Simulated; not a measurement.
# SeCo, a composed functional: a self-consistent calculation at fixed positions

Program: an electronic-structure code (development build), plane waves with its own PAW datasets. The cell is a known structure type with other elements put in, then strained and with its atoms displaced. It was generated, and needn't be a real material.

## Input

Lengths are in Å, energies in eV and positions fractional. Keys for the starting density, mixing and convergence are left out.

```yaml
crystal:
  lattice:
    - [-0.000273, 2.670539, 2.676332]
    - [2.653038, 0.014223, 2.661836]
    - [2.662323, 2.665329, 0.004938]
  atoms:
    - { symbol: Se, position: [0.000372, 0.009192, 0.020034] }
    - { symbol: Co, position: [0.239045, 0.256088, 0.238973], spin: 3.0 }
kpoints:
  mp_grid: { grid: [4, 4, 4], shift: [0, 0, 0] }
magnetization:
  spin_polarized: true
scf:
  occupations: { method: gaussian, width: 0.223 }
hamiltonian:
  pseudopotentials: { kind: paw }
  xc: { preset: r2scan0, exx: 0.152 }
basis:
  ecutwfc: 500
```

## Result

The hybrid ran on the mesh above. Its free energy and density were then corrected to a 6×6×6 mesh, by adding the change that an r2SCAN run showed between the two meshes.

- Free energy: -10608.1652 eV per cell, -5304.0826 eV per atom (its zero depends on the PAW datasets)
- Valence electrons: 33
- k-points at the start of the run: 36
- Spin: collinear
- Total spin moment of the cell: about 3.1 μB

Electrons near each atom are the smooth valence density's integral over a sphere (radii in Å: Se 1.40, Co 1.39). The spheres may overlap, only waves up to 11 Å⁻¹ are summed, and the values aren't ionic charges. The spin moments are the program's own, from other spheres that don't overlap.

| Atom | Electrons | Spin moment, μB |
|---|---|---|
| Se 1 | 15.56 | 0.12 |
| Co 2 | 16.72 | 2.41 |

Long-wave Fourier components of the smooth valence density, as the integral over the cell of the density times exp(-iG·r), in electrons:

| h k l | d, Å | Re | Im |
|---|---|---|---|
| 1 0 0 | 3.081 | 12.0 | -12.6 |
| 1 1 1 | 3.081 | 9.71 | 10.5 |
| 0 0 1 | 3.073 | 11.9 | -14.0 |
| 0 1 0 | 3.059 | 10.6 | -13.2 |
| 1 1 0 | 2.667 | -1.69 | -0.97 |
| 1 0 1 | 2.661 | -1.64 | -2.92 |
| 0 1 1 | 2.658 | -1.84 | -2.21 |
| 2 1 1 | 1.890 | 16.2 | 0.17 |
| 1 0 -1 | 1.886 | 16.3 | 0.90 |
| 1 1 2 | 1.884 | 15.9 | -0.70 |
| 1 2 1 | 1.879 | 16.1 | -1.19 |
| 1 -1 0 | 1.877 | 16.3 | 1.37 |
| 0 1 -1 | 1.877 | 16.3 | -0.48 |
| 2 1 0 | 1.611 | 5.27 | 7.32 |

This state isn't known to be the ground state. The atoms' spin moments are those before the correction to the finer mesh.
